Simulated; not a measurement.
# Ta4Si2O6, a composed functional: a self-consistent calculation at fixed positions

Program: an electronic-structure code (development build), plane waves with its own PAW datasets. The cell is a known structure type with other elements put in, at an estimated volume. It was generated, and needn't be a real material.

## Input

Lengths are in Å, energies in eV and positions fractional. Keys for the starting density, mixing and convergence are left out.

```yaml
crystal:
  lattice:
    - [0.0, 5.694468, 0.0]
    - [4.949466, -2.847234, 0.0]
    - [0.0, 0.0, -4.898886]
  atoms:
    - { symbol: Ta, position: [0.5186, 0.3474, 0.0024] }
    - { symbol: Ta, position: [0.4814, 0.6526, 0.5024] }
    - { symbol: Ta, position: [0.1712, 0.6526, 0.0024] }
    - { symbol: Ta, position: [0.8288, 0.3474, 0.5024] }
    - { symbol: Si, position: [0.1703, 0.0, 0.5088] }
    - { symbol: Si, position: [0.8297, 0.0, 0.0088] }
    - { symbol: O, position: [0.4523, 0.2892, 0.5892] }
    - { symbol: O, position: [0.5477, 0.7108, 0.0892] }
    - { symbol: O, position: [0.1631, 0.7108, 0.5892] }
    - { symbol: O, position: [0.8369, 0.2892, 0.0892] }
    - { symbol: O, position: [0.1143, 0.0, 0.1539] }
    - { symbol: O, position: [0.8857, 0.0, 0.6539] }
kpoints:
  mp_grid: { grid: [4, 4, 4], shift: [0.0, 0.0, 0.5] }
magnetization:
  spin_polarized: false
scf:
  occupations: { method: gaussian, width: 0.1738 }
  lower_state_search: "off"
hamiltonian:
  pseudopotentials: { kind: paw }
  xc: { exchange: { rpw86: 0.89, slater: 0.11 }, correlation: pbesol }
basis:
  ecutwfc: 420
```

## Result

- Free energy: -44608.2580 eV per cell, -3717.3548 eV per atom (its zero depends on the PAW datasets)
- Energy extrapolated to zero smearing: -44608.1918 eV per cell
- Valence electrons: 96
- k-points at the start of the run: 14
- Spin: not polarised

Electrons near each atom are the smooth valence density's integral over a sphere (radii in Å: Ta 1.40, Si 1.40, O 0.95). The spheres may overlap, only waves up to 11 Å⁻¹ are summed, and the values aren't ionic charges.

| Atom | Electrons |
|---|---|
| Ta 1 | 11.57 |
| Ta 2 | 11.57 |
| Ta 3 | 11.57 |
| Ta 4 | 11.57 |
| Si 5 | 5.89 |
| Si 6 | 5.89 |
| O 7 | 5.99 |
| O 8 | 5.99 |
| O 9 | 5.99 |
| O 10 | 5.99 |
| O 11 | 5.88 |
| O 12 | 5.88 |

Long-wave Fourier components of the smooth valence density, as its integral over the cell times exp(-iG·r), in electrons:

| h k l | d, Å | Re | Im |
|---|---|---|---|
| 0 1 0 | 4.949 | -12.7 | 0.00 |
| 1 0 0 | 4.936 | -4.60 | 0.00 |
| 1 -1 0 | 4.936 | -4.60 | 0.00 |
| 1 0 1 | 3.477 | 0.62 | -3.57 |
| 1 0 -1 | 3.477 | -0.62 | -3.57 |
| 1 -1 1 | 3.477 | 0.62 | -3.57 |
| 1 -1 -1 | 3.477 | -0.62 | -3.57 |
| 1 1 0 | 2.855 | 26.3 | 0.00 |
| 1 -2 0 | 2.855 | 26.3 | 0.00 |
| 2 -1 0 | 2.847 | -21.2 | 0.00 |
| 0 2 0 | 2.475 | -11.6 | 0.00 |
| 2 0 0 | 2.468 | 7.39 | 0.00 |
| 2 -2 0 | 2.468 | 7.39 | 0.00 |
| 1 1 1 | 2.467 | -10.7 | 3.48 |

This state isn't known to be the ground state.
